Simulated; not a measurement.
# Ge6CdSn, PBE: a self-consistent calculation at fixed positions

Program: an electronic-structure code (development build), plane waves with its own PAW datasets. The cell is a known structure type with other elements put in, at an estimated volume. It was generated, and needn't be a real material.

## Input

Lengths are in Å, energies in eV and positions fractional. Keys for the starting density, mixing and convergence are left out.

```yaml
crystal:
  lattice:
    - [5.881496, 0.0, 0.0]
    - [-2.940748, 5.093529, 0.0]
    - [0.0, -3.395682, 5.282756]
  atoms:
    - { symbol: Ge, position: [0.421, 0.23, 0.249] }
    - { symbol: Ge, position: [0.019, 0.44, 0.249] }
    - { symbol: Ge, position: [0.809, 0.828, 0.249] }
    - { symbol: Ge, position: [0.579, 0.77, 0.751] }
    - { symbol: Ge, position: [0.981, 0.56, 0.751] }
    - { symbol: Ge, position: [0.191, 0.172, 0.751] }
    - { symbol: Cd, position: [0.5, 0.0, 0.5] }
    - { symbol: Sn, position: [0.0, 0.0, 0.0] }
kpoints:
  mp_grid: { grid: [4, 4, 4], shift: [0.0, 0.0, 0.0] }
magnetization:
  spin_polarized: false
scf:
  occupations: { method: fermi_dirac }
  lower_state_search: "off"
hamiltonian:
  pseudopotentials: { kind: paw }
  xc: pbe
basis:
  ecutwfc: 420
```

## Result

- Free energy: -40037.1751 eV per cell, -5004.6469 eV per atom (its zero depends on the PAW datasets)
- Energy extrapolated to zero smearing: -40037.1286 eV per cell
- Valence electrons: 118
- k-points at the start of the run: 14
- Spin: not polarised

Electrons near each atom are the smooth valence density's integral over a sphere (radii in Å: Ge 1.40, Cd 1.40, Sn 1.40). The spheres may overlap, only waves up to 11 Å⁻¹ are summed, and the values aren't ionic charges.

| Atom | Electrons |
|---|---|
| Ge 1 | 13.04 |
| Ge 2 | 13.04 |
| Ge 3 | 13.04 |
| Ge 4 | 13.04 |
| Ge 5 | 13.04 |
| Ge 6 | 13.04 |
| Cd 7 | 18.95 |
| Sn 8 | 13.61 |

Long-wave Fourier components of the smooth valence density, as its integral over the cell times exp(-iG·r), in electrons:

| h k l | d, Å | Re | Im |
|---|---|---|---|
| 0 0 1 | 5.283 | -5.45 | 0.00 |
| 0 1 -1 | 4.849 | 5.38 | 0.00 |
| 1 0 0 | 4.849 | 5.38 | 0.00 |
| 1 -1 0 | 4.849 | 5.38 | 0.00 |
| 0 1 0 | 4.285 | 18.9 | 0.00 |
| 1 0 -1 | 4.285 | 18.9 | 0.00 |
| 1 -1 1 | 4.285 | 18.9 | 0.00 |
| 0 1 -2 | 3.127 | 28.9 | 0.00 |
| 1 0 1 | 3.127 | 28.9 | 0.00 |
| 1 -1 -1 | 3.127 | 28.9 | 0.00 |
| 1 1 -1 | 2.941 | -4.06 | 0.00 |
| 1 -2 1 | 2.941 | -4.06 | 0.00 |
| 2 -1 0 | 2.941 | -4.06 | 0.00 |
| 0 1 1 | 2.691 | -13.6 | 0.00 |

This state isn't known to be the ground state.
